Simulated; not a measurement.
# Ga4Sr4Sn4, PBE: a self-consistent calculation at fixed positions

Program: an electronic-structure code (development build), plane waves with its own PAW datasets. The cell matches entry 1539879 of the Crystallography Open Database, at 0.972 times its volume per atom.

## Input

Lengths are in Å, energies in eV and positions fractional. Keys for the starting density, mixing and convergence are left out.

```yaml
crystal:
  lattice:
    - [4.50853, 0.0, 0.0]
    - [-2.254265, 3.904503, 0.0]
    - [0.0, 0.0, 18.485764]
  atoms:
    - { symbol: Ga, position: [0.3333, 0.6667, 0.1617] }
    - { symbol: Ga, position: [0.6666, 0.3333, 0.6617] }
    - { symbol: Ga, position: [0.3333, 0.6667, 0.3383] }
    - { symbol: Ga, position: [0.6667, 0.3334, 0.8383] }
    - { symbol: Sr, position: [0.0, 0.0, 0.0] }
    - { symbol: Sr, position: [0.0, 0.0, 0.5] }
    - { symbol: Sn, position: [0.3333, 0.6667, 0.6162] }
    - { symbol: Sn, position: [0.6666, 0.3333, 0.1162] }
    - { symbol: Sn, position: [0.3333, 0.6667, 0.8838] }
    - { symbol: Sn, position: [0.6667, 0.3334, 0.3838] }
    - { symbol: Sr, position: [0.0, 0.0, 0.25] }
    - { symbol: Sr, position: [0.0, 0.0, 0.75] }
kpoints:
  mp_grid: { grid: [5, 5, 1], shift: [0.0, 0.0, 0.5] }
magnetization:
  spin_polarized: false
scf:
  occupations: { method: fermi_dirac }
  lower_state_search: "off"
hamiltonian:
  pseudopotentials: { kind: paw }
  xc: pbe
basis:
  ecutwfc: 420
```

## Result

- Free energy: -53412.0813 eV per cell, -4451.0068 eV per atom (its zero depends on the PAW datasets)
- Energy extrapolated to zero smearing: -53412.0422 eV per cell
- Valence electrons: 148
- k-points at the start of the run: 9
- Spin: not polarised

Electrons near each atom are the smooth valence density's integral over a sphere (radii in Å: Ga 1.40, Sr 1.40, Sn 1.40). The spheres may overlap, only waves up to 11 Å⁻¹ are summed, and the values aren't ionic charges.

| Atom | Electrons |
|---|---|
| Ga 1 | 12.03 |
| Ga 2 | 12.03 |
| Ga 3 | 12.03 |
| Ga 4 | 12.03 |
| Sr 5 | 8.02 |
| Sr 6 | 8.02 |
| Sn 7 | 12.37 |
| Sn 8 | 12.37 |
| Sn 9 | 12.37 |
| Sn 10 | 12.37 |
| Sr 11 | 8.18 |
| Sr 12 | 8.18 |

Long-wave Fourier components of the smooth valence density, as its integral over the cell times exp(-iG·r), in electrons:

| h k l | d, Å | Re | Im |
|---|---|---|---|
| 0 0 2 | 9.243 | -16.4 | 0.00 |
| 0 0 4 | 4.621 | -41.3 | 0.00 |
| 1 0 0 | 3.905 | -16.6 | -0.01 |
| 0 1 0 | 3.905 | -16.6 | 0.01 |
| 1 -1 0 | 3.905 | -16.6 | -0.01 |
| 1 0 1 | 3.820 | -7.44 | 0.00 |
| 1 0 -1 | 3.820 | 7.44 | 0.00 |
| 0 1 1 | 3.820 | 7.44 | 0.00 |
| 0 1 -1 | 3.820 | -7.44 | 0.00 |
| 1 -1 1 | 3.820 | 7.44 | 0.00 |
| 1 -1 -1 | 3.820 | -7.44 | 0.00 |
| 1 0 2 | 3.597 | 6.67 | 0.01 |
| 1 0 -2 | 3.597 | 6.68 | -0.01 |
| 0 1 2 | 3.597 | 6.67 | -0.01 |

This state isn't known to be the ground state.
